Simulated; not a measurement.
# O8Cr2Pb2, r2SCAN: a self-consistent calculation at fixed positions

Program: an electronic-structure code (development build), plane waves with its own PAW datasets. The cell is a known structure type with other elements put in, at an estimated volume. It was generated, and needn't be a real material.

## Input

Lengths are in Å, energies in eV and positions fractional. Keys for the starting density, mixing and convergence are left out.

```yaml
crystal:
  lattice:
    - [5.090927, 3.102545, 0.0]
    - [5.090927, -3.102545, 0.0]
    - [0.174441, 0.0, -5.020316]
  atoms:
    - { symbol: O, position: [0.1249, 0.1249, 0.218] }
    - { symbol: O, position: [0.8751, 0.8751, 0.782] }
    - { symbol: Cr, position: [0.253, 0.253, 0.495] }
    - { symbol: Cr, position: [0.747, 0.747, 0.505] }
    - { symbol: O, position: [0.3786, 0.918, 0.7067] }
    - { symbol: O, position: [0.082, 0.6214, 0.2933] }
    - { symbol: O, position: [0.6214, 0.082, 0.2933] }
    - { symbol: O, position: [0.918, 0.3786, 0.7067] }
    - { symbol: O, position: [0.4104, 0.4104, 0.755] }
    - { symbol: O, position: [0.5896, 0.5896, 0.245] }
    - { symbol: Pb, position: [0.7737, 0.2263, 0.0] }
    - { symbol: Pb, position: [0.2263, 0.7737, 0.0] }
kpoints:
  mp_grid: { grid: [4, 4, 4], shift: [0.0, 0.0, 0.0] }
magnetization:
  spin_polarized: false
scf:
  occupations: { method: fermi_dirac }
  lower_state_search: "off"
hamiltonian:
  pseudopotentials: { kind: paw }
  xc: r2scan
basis:
  ecutwfc: 500
```

## Result

- Free energy: -35145.6816 eV per cell, -2928.8068 eV per atom (its zero depends on the PAW datasets)
- Energy extrapolated to zero smearing: -35145.4892 eV per cell
- Valence electrons: 104
- k-points at the start of the run: 24
- Spin: not polarised

Electrons near each atom are the smooth valence density's integral over a sphere (radii in Å: O 0.95, Cr 1.40, Pb 1.40). The spheres may overlap, only waves up to 11 Å⁻¹ are summed, and the values aren't ionic charges.

| Atom | Electrons |
|---|---|
| O 1 | 5.64 |
| O 2 | 5.64 |
| Cr 3 | 13.30 |
| Cr 4 | 13.30 |
| O 5 | 5.61 |
| O 6 | 5.61 |
| O 7 | 5.61 |
| O 8 | 5.61 |
| O 9 | 5.55 |
| O 10 | 5.55 |
| Pb 11 | 12.16 |
| Pb 12 | 12.16 |

Long-wave Fourier components of the smooth valence density, as its integral over the cell times exp(-iG·r), in electrons:

| h k l | d, Å | Re | Im |
|---|---|---|---|
| 0 1 0 | 5.298 | 2.85 | 0.00 |
| 1 0 0 | 5.298 | 2.85 | 0.00 |
| 1 1 0 | 5.088 | -3.52 | 0.00 |
| 0 0 1 | 5.020 | -5.33 | 0.00 |
| 0 1 1 | 3.677 | 3.47 | 0.00 |
| 1 0 1 | 3.677 | 3.47 | 0.00 |
| 1 1 1 | 3.637 | 38.8 | 0.00 |
| 0 1 -1 | 3.612 | 3.99 | 0.00 |
| 1 0 -1 | 3.612 | 3.99 | 0.00 |
| 1 1 -1 | 3.513 | 38.7 | 0.00 |
| 1 -1 0 | 3.103 | 4.55 | 0.00 |
| 1 2 0 | 2.976 | -4.12 | 0.00 |
| 2 1 0 | 2.976 | -4.12 | 0.00 |
| 0 2 0 | 2.649 | -21.1 | 0.00 |

This state isn't known to be the ground state.
